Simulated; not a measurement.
# Mo2O4, r2SCAN with spin-orbit coupling: a self-consistent calculation at fixed positions

Program: an electronic-structure code (development build), plane waves with its own PAW datasets. The cell is strained, with displaced atoms. It was generated, and needn't be a real material.

## Input

Lengths are in Å, energies in eV and positions fractional. Keys for the starting density, mixing and convergence are left out.

```yaml
crystal:
  lattice:
    - [4.733118, 0.0285, 0.024375]
    - [0.0285, 4.734947, -0.004279]
    - [0.014148, -0.002484, 2.76572]
  atoms:
    - { symbol: Mo, position: [0.004853, 0.97834, 0.013768], spin: 2, spin_axis: [0.00512, -0.0009, 0.99999] }
    - { symbol: Mo, position: [0.513717, 0.505801, 0.489019], spin: -2, spin_axis: [0.00512, -0.0009, 0.99999] }
    - { symbol: O, position: [0.310424, 0.310229, 0.006588] }
    - { symbol: O, position: [0.193517, 0.816423, 0.49321] }
    - { symbol: O, position: [0.692902, 0.694418, 0.993973] }
    - { symbol: O, position: [0.802469, 0.205909, 0.53069] }
kpoints:
  mp_grid: { grid: [4, 4, 6], shift: [0.0, 0.5, 0.5] }
magnetization:
  noncollinear: true
  spin_orbit: true
scf:
  occupations: { method: fermi_dirac }
hamiltonian:
  pseudopotentials: { kind: paw_fr }
  xc: r2scan
basis:
  ecutwfc: 500
```

## Result

- Free energy: -12197.5545 eV per cell, -2032.9257 eV per atom (its zero depends on the PAW datasets)
- Energy extrapolated to zero smearing: -12197.5069 eV per cell
- Valence electrons: 52
- k-points at the start of the run: 96
- Spin: spinor wavefunctions
- Total spin moment of the cell: about (0.0, 0.0, 0.1) μB

Electrons near each atom are the smooth valence density's integral over a sphere (radii in Å: Mo 1.40, O 0.95). The spheres may overlap, only waves up to 11 Å⁻¹ are summed, and the values aren't ionic charges. The spin moments are the program's own, under a smooth weight round each atom that overlaps its neighbours', so an atom can show some of a neighbour's spin and they needn't add up to the total.

| Atom | Electrons | Spin moment (x, y, z), μB |
|---|---|---|
| Mo 1 | 13.92 | 0.00, 0.00, 0.68 |
| Mo 2 | 13.95 | 0.00, 0.00, -0.62 |
| O 3 | 5.86 | 0.00, 0.00, -0.09 |
| O 4 | 6.02 | 0.00, 0.00, 0.14 |
| O 5 | 5.99 | 0.00, 0.00, -0.08 |
| O 6 | 5.86 | 0.00, 0.00, 0.06 |

Long-wave Fourier components of the smooth valence density, as the integral over the cell of the density times exp(-iG·r), in electrons:

| h k l | d, Å | Re | Im |
|---|---|---|---|
| 0 1 0 | 4.735 | -0.27 | 1.53 |
| 1 0 0 | 4.733 | -0.24 | 0.69 |
| 1 1 0 | 3.368 | 19.2 | -0.47 |
| 1 -1 0 | 3.327 | 18.8 | -2.36 |
| 0 0 1 | 2.766 | 0.08 | -0.46 |
| 1 0 1 | 2.399 | 5.35 | -0.52 |
| 0 1 -1 | 2.390 | 5.73 | 0.69 |
| 0 1 1 | 2.386 | 6.99 | 0.78 |
| 1 0 -1 | 2.377 | 7.41 | -0.68 |
| 0 2 0 | 2.367 | 0.16 | 2.13 |
| 2 0 0 | 2.366 | 0.24 | -1.41 |
| 1 1 1 | 2.143 | -11.3 | 1.37 |
| 1 -1 1 | 2.136 | 11.1 | -1.27 |
| 1 1 -1 | 2.131 | -11.6 | 1.88 |

This state isn't known to be the ground state.
